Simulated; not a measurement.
# B6Ga, PBE: a self-consistent calculation at fixed positions

Program: an electronic-structure code (development build), plane waves with its own PAW datasets. The cell is a known structure type with other elements put in, then strained and with its atoms displaced. It was generated, and needn't be a real material.

## Input

Lengths are in Å, energies in eV and positions fractional. Keys for the starting density, mixing and convergence are left out.

```yaml
crystal:
  lattice:
    - [4.13497, 0.017132, 0.131252]
    - [0.017132, 4.25581, 0.102109]
    - [0.131252, 0.102109, 4.317468]
  atoms:
    - { symbol: B, position: [0.187482, 0.527675, 0.485391] }
    - { symbol: B, position: [0.535269, 0.17613, 0.507199] }
    - { symbol: B, position: [0.778511, 0.479154, 0.532042] }
    - { symbol: B, position: [0.47519, 0.796433, 0.494324] }
    - { symbol: B, position: [0.485768, 0.463028, 0.192149] }
    - { symbol: B, position: [0.497638, 0.51739, 0.781009] }
    - { symbol: Ga, position: [0.935819, 0.969349, 0.98704] }
kpoints:
  mp_grid: { grid: [4, 4, 4], shift: [0.5, 0.0, 0.5] }
magnetization:
  spin_polarized: false
scf:
  occupations: { method: fermi_dirac }
  lower_state_search: "off"
hamiltonian:
  pseudopotentials: { kind: paw }
  xc: pbe
basis:
  ecutwfc: 420
```

## Result

- Free energy: -4715.3441 eV per cell, -673.6206 eV per atom (its zero depends on the PAW datasets)
- Energy extrapolated to zero smearing: -4715.3118 eV per cell
- Valence electrons: 31
- k-points at the start of the run: 32
- Spin: not polarised

Electrons near each atom are the smooth valence density's integral over a sphere (radii in Å: B 1.15, Ga 1.40). The spheres may overlap, only waves up to 11 Å⁻¹ are summed, and the values aren't ionic charges.

| Atom | Electrons |
|---|---|
| B 1 | 3.31 |
| B 2 | 3.31 |
| B 3 | 3.61 |
| B 4 | 3.48 |
| B 5 | 3.11 |
| B 6 | 3.49 |
| Ga 7 | 11.58 |

Long-wave Fourier components of the smooth valence density, as its integral over the cell times exp(-iG·r), in electrons:

| h k l | d, Å | Re | Im |
|---|---|---|---|
| 0 0 1 | 4.308 | 3.40 | 1.23 |
| 0 1 0 | 4.252 | 3.70 | 1.98 |
| 1 0 0 | 4.129 | 2.80 | 4.12 |
| 0 1 1 | 3.100 | 9.53 | 1.92 |
| 1 0 1 | 3.077 | 8.78 | 3.90 |
| 1 1 0 | 2.971 | 9.21 | 5.19 |
| 0 1 -1 | 2.957 | 10.2 | 1.02 |
| 1 -1 0 | 2.953 | 8.81 | 1.86 |
| 1 0 -1 | 2.893 | 10.1 | 2.68 |
| 1 1 1 | 2.539 | 8.34 | 5.47 |
| 1 -1 1 | 2.449 | 10.2 | 2.33 |
| 1 -1 -1 | 2.423 | 10.2 | 0.91 |
| 1 1 -1 | 2.362 | 7.25 | 3.87 |
| 0 0 2 | 2.154 | 8.91 | 0.83 |

This state isn't known to be the ground state.
